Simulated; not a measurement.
# CeAg4Cr2, r2SCAN: a self-consistent calculation at fixed positions

Program: an electronic-structure code (development build), plane waves with its own PAW datasets. The cell is a known structure type with other elements put in, at an estimated volume. It was generated, and needn't be a real material.

## Input

Lengths are in Å, energies in eV and positions fractional. Keys for the starting density, mixing and convergence are left out.

```yaml
crystal:
  lattice:
    - [2.209761, 3.827411, 0.0]
    - [-2.209761, 3.827411, 0.0]
    - [0.0, -2.551608, 7.699403]
  atoms:
    - { symbol: Ce, position: [0.0, 0.0, 0.0] }
    - { symbol: Ag, position: [0.14196, 0.14196, 0.42588] }
    - { symbol: Ag, position: [0.85804, 0.85804, 0.57412] }
    - { symbol: Ag, position: [0.43411, 0.43411, 0.30233] }
    - { symbol: Ag, position: [0.56589, 0.56589, 0.69767] }
    - { symbol: Cr, position: [0.25634, 0.25634, 0.76902] }
    - { symbol: Cr, position: [0.74366, 0.74366, 0.23098] }
kpoints:
  mp_grid: { grid: [5, 5, 3], shift: [0.0, 0.0, 0.0] }
magnetization:
  spin_polarized: false
scf:
  occupations: { method: cold, width: 0.0989 }
  lower_state_search: standard
hamiltonian:
  pseudopotentials: { kind: paw }
  xc: r2scan
basis:
  ecutwfc: 500
```

## Result

- Free energy: -43764.4157 eV per cell, -6252.0594 eV per atom (its zero depends on the PAW datasets)
- Energy extrapolated to zero smearing: -43764.4113 eV per cell
- Valence electrons: 116
- k-points at the start of the run: 24
- Spin: not polarised

Electrons near each atom are the smooth valence density's integral over a sphere (radii in Å: Ce 1.40, Ag 1.40, Cr 1.40). The spheres may overlap, only waves up to 11 Å⁻¹ are summed, and the values aren't ionic charges.

| Atom | Electrons |
|---|---|
| Ce 1 | 9.30 |
| Ag 2 | 18.27 |
| Ag 3 | 18.27 |
| Ag 4 | 18.28 |
| Ag 5 | 18.28 |
| Cr 6 | 13.21 |
| Cr 7 | 13.21 |

Long-wave Fourier components of the smooth valence density, as its integral over the cell times exp(-iG·r), in electrons:

| h k l | d, Å | Re | Im |
|---|---|---|---|
| 0 0 1 | 7.699 | -29.8 | 0.00 |
| 0 0 2 | 3.850 | -20.3 | 0.00 |
| 1 0 0 | 3.776 | -2.94 | 0.00 |
| 0 1 0 | 3.776 | -2.94 | 0.00 |
| 1 1 -1 | 3.776 | -2.94 | 0.00 |
| 1 0 -1 | 3.633 | -1.65 | 0.00 |
| 1 1 0 | 3.633 | -1.65 | 0.00 |
| 0 1 -1 | 3.633 | -1.65 | 0.00 |
| 1 0 1 | 3.190 | -2.15 | 0.00 |
| 0 1 1 | 3.190 | -2.15 | 0.00 |
| 1 1 -2 | 3.190 | -2.15 | 0.00 |
| 1 0 -2 | 2.947 | 6.39 | 0.00 |
| 1 1 1 | 2.947 | 6.39 | 0.00 |
| 0 1 -2 | 2.947 | 6.39 | 0.00 |

This state isn't known to be the ground state.
